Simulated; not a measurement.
# Dy2Nb, PBE with spin-orbit coupling: a self-consistent calculation at fixed positions

Program: an electronic-structure code (development build), plane waves with its own PAW datasets. The cell is a known structure type with other elements put in, at an estimated volume. It was generated, and needn't be a real material.

## Input

Lengths are in Å, energies in eV and positions fractional. Keys for the starting density, mixing and convergence are left out.

```yaml
crystal:
  lattice:
    - [0.0, 3.93232394, 0.0]
    - [3.93232394, 0.0, 0.0]
    - [1.96616197, 1.96616197, -4.94651542]
  atoms:
    - { symbol: Dy, position: [0.333, 0.333, 0.334], spin: 5, spin_axis: [0.34649, 0.34649, -0.87171] }
    - { symbol: Dy, position: [0.667, 0.667, 0.666], spin: 5, spin_axis: [0.34649, 0.34649, -0.87171] }
    - { symbol: Nb, position: [0.0, 0.0, 0.0], spin: 1, spin_axis: [0.34649, 0.34649, -0.87171] }
kpoints:
  mp_grid: { grid: [5, 5, 4], shift: [0.0, 0.0, 0.5] }
magnetization:
  noncollinear: true
  spin_orbit: true
scf:
  occupations: { method: gaussian, width: 0.0945 }
hamiltonian:
  pseudopotentials: { kind: paw_fr }
  xc: pbe
basis:
  ecutwfc: 420
```

## Result

- Free energy: -25786.7000 eV per cell, -8595.5667 eV per atom (its zero depends on the PAW datasets)
- Energy extrapolated to zero smearing: -25786.6734 eV per cell
- Valence electrons: 53
- k-points at the start of the run: 30
- Spin: spinor wavefunctions
- Total spin moment of the cell: about (4.7, 4.7, -5.6) μB

Electrons near each atom are the smooth valence density's integral over a sphere (radii in Å: Dy 1.40, Nb 1.40). The spheres may overlap, only waves up to 11 Å⁻¹ are summed, and the values aren't ionic charges. The spin moments are the program's own, under a smooth weight round each atom that overlaps its neighbours', so an atom can show some of a neighbour's spin and they needn't add up to the total.

| Atom | Electrons | Spin moment (x, y, z), μB |
|---|---|---|
| Dy 1 | 17.93 | 2.42, 2.42, -2.82 |
| Dy 2 | 17.93 | 2.42, 2.42, -2.82 |
| Nb 3 | 11.19 | -0.19, -0.19, 0.15 |

Long-wave Fourier components of the smooth valence density, as its integral over the cell times exp(-iG·r), in electrons:

| h k l | d, Å | Re | Im |
|---|---|---|---|
| 0 0 1 | 4.947 | -6.43 | 0.00 |
| 0 1 0 | 3.654 | -5.99 | 0.00 |
| 0 1 1 | 3.654 | -5.99 | 0.00 |
| 1 0 0 | 3.654 | -5.99 | 0.00 |
| 1 0 1 | 3.654 | -5.99 | 0.00 |
| 1 1 1 | 2.781 | 29.8 | 0.00 |
| 1 -1 0 | 2.781 | 29.8 | 0.00 |
| 0 1 2 | 2.527 | 27.3 | 0.00 |
| 0 1 -1 | 2.527 | 27.3 | 0.00 |
| 1 0 2 | 2.527 | 27.3 | 0.00 |
| 1 0 -1 | 2.527 | 27.3 | 0.00 |
| 0 0 2 | 2.473 | -5.45 | 0.00 |
| 1 1 0 | 2.424 | -5.56 | 0.00 |
| 1 1 2 | 2.424 | -5.55 | 0.00 |

This state isn't known to be the ground state. An open f shell has many self-consistent states, and a run often ends in a higher one.
